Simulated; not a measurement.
# In, PBE: a self-consistent calculation at fixed positions

Program: an electronic-structure code (development build), plane waves with its own PAW datasets. The system is an isolated atom, molecule or cluster in a periodic box.

## Input

Lengths are in Å, energies in eV and positions fractional. Keys for the starting density, mixing and convergence are left out.

```yaml
crystal:
  lattice:
    - [9.88593, 0.0, 0.0]
    - [0.0, 10.372074, 0.0]
    - [0.0, 0.0, 9.230441]
  atoms:
    - { symbol: In, position: [0.536364, 0.351326, 0.971056] }
kpoints:
  mp_grid: { grid: [1, 1, 1], shift: [0.0, 0.0, 0.0] }
magnetization:
  spin_polarized: false
scf:
  occupations: { method: fermi_dirac, width: 0.0782 }
  lower_state_search: "off"
hamiltonian:
  pseudopotentials: { kind: paw }
  xc: pbe
basis:
  ecutwfc: 420
```

## Result

- Free energy: -5595.4945 eV per cell, -5595.4945 eV per atom (its zero depends on the PAW datasets)
- Energy extrapolated to zero smearing: -5595.3889 eV per cell
- Valence electrons: 13
- k-points at the start of the run: 1
- Spin: not polarised

Electrons near each atom are the smooth valence density's integral over a sphere (radii in Å: In 1.40). The spheres may overlap, only waves up to 11 Å⁻¹ are summed, and the values aren't ionic charges.

| Atom | Electrons |
|---|---|
| In 1 | 11.24 |

Long-wave Fourier components of the smooth valence density, as its integral over the cell times exp(-iG·r), in electrons:

| h k l | d, Å | Re | Im |
|---|---|---|---|
| 0 1 0 | 10.372 | -7.26 | -9.83 |
| 1 0 0 | 9.886 | -11.8 | 2.75 |
| 0 0 1 | 9.230 | 11.9 | 2.18 |
| 1 1 0 | 7.156 | 8.74 | 7.45 |
| 1 -1 0 | 7.156 | 4.56 | -10.5 |
| 0 1 1 | 6.895 | -5.01 | -10.2 |
| 0 1 -1 | 6.895 | -8.32 | -7.79 |
| 1 0 1 | 6.747 | -11.3 | 0.53 |
| 1 0 -1 | 6.747 | -10.4 | 4.52 |
| 1 1 1 | 5.655 | 6.80 | 8.36 |
| 1 1 -1 | 5.655 | 9.33 | 5.39 |
| 1 -1 1 | 5.655 | 5.99 | -8.95 |
| 1 -1 -1 | 5.655 | 2.42 | -10.5 |
| 0 2 0 | 5.186 | -3.05 | 9.96 |

This state isn't known to be the ground state.
